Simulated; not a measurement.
# InLu2Pd4, RPBE: a self-consistent calculation at fixed positions

Program: an electronic-structure code (development build), plane waves with its own PAW datasets. The cell is a crystal's, with a point defect. It was generated, and needn't be a real material.

## Input

Lengths are in Å, energies in eV and positions fractional. Keys for the starting density, mixing and convergence are left out.

```yaml
crystal:
  lattice:
    - [-6.825066, 3.098055, 3.137849]
    - [3.469232, 0.013739, 3.237509]
    - [3.509059, 3.317195, -0.026088]
  atoms:
    - { symbol: In, position: [0.251743, 0.759832, 0.744996] }
    - { symbol: Lu, position: [0.997836, 0.996477, 0.001762] }
    - { symbol: Lu, position: [0.505405, 0.502101, 0.489174] }
    - { symbol: Pd, position: [0.122722, 0.380755, 0.375783], spin: 1, spin_axis: [-0.8622, -0.4639, -0.2035] }
    - { symbol: Pd, position: [0.628673, 0.885104, 0.870062], spin: 1, spin_axis: [-0.33221, -0.17256, 0.92729] }
    - { symbol: Pd, position: [0.385866, 0.121292, 0.137804], spin: 1, spin_axis: [-0.36682, 0.85622, -0.36377] }
    - { symbol: Pd, position: [0.882707, 0.641867, 0.624141], spin: 1, spin_axis: [-0.99105, -0.06201, -0.11824] }
kpoints:
  mp_grid: { grid: [3, 5, 5], shift: [0.0, 0.0, 0.5] }
magnetization:
  noncollinear: true
  spin_orbit: false
scf:
  occupations: { method: fermi_dirac }
hamiltonian:
  pseudopotentials: { kind: paw }
  xc: rpbe
basis:
  ecutwfc: 420
```

## Result

- Free energy: -63022.3186 eV per cell, -9003.1884 eV per atom (its zero depends on the PAW datasets)
- Energy extrapolated to zero smearing: -63022.2487 eV per cell
- Valence electrons: 135
- k-points at the start of the run: 75
- Spin: spinor wavefunctions, with every site's spin moment under 0.01 μB

Electrons near each atom are the smooth valence density's integral over a sphere (radii in Å: In 1.40, Lu 1.40, Pd 1.40). The spheres may overlap, only waves up to 11 Å⁻¹ are summed, and the values aren't ionic charges.

| Atom | Electrons |
|---|---|
| In 1 | 11.58 |
| Lu 2 | 22.93 |
| Lu 3 | 22.93 |
| Pd 4 | 17.30 |
| Pd 5 | 17.25 |
| Pd 6 | 17.30 |
| Pd 7 | 17.25 |

Long-wave Fourier components of the smooth valence density, as its integral over the cell times exp(-iG·r), in electrons:

| h k l | d, Å | Re | Im |
|---|---|---|---|
| 1 0 0 | 7.446 | 0.11 | -9.87 |
| 1 -1 -1 | 4.153 | -0.25 | 10.2 |
| 0 0 1 | 4.006 | -1.49 | 7.20 |
| 0 1 0 | 3.939 | 2.15 | 10.7 |
| 1 0 -1 | 3.881 | 29.6 | -1.12 |
| 0 1 1 | 3.836 | 28.5 | 1.63 |
| 1 -1 0 | 3.823 | 27.9 | -0.97 |
| 2 0 0 | 3.723 | 32.2 | -0.75 |
| 2 -1 -1 | 3.449 | -6.18 | -1.65 |
| 1 0 1 | 3.257 | -5.41 | 3.00 |
| 1 1 0 | 3.218 | -5.27 | 3.00 |
| 2 0 -1 | 3.064 | -0.78 | 11.1 |
| 2 -1 0 | 3.036 | 0.82 | 10.2 |
| 1 1 1 | 2.961 | -0.14 | 7.43 |

This state isn't known to be the ground state.
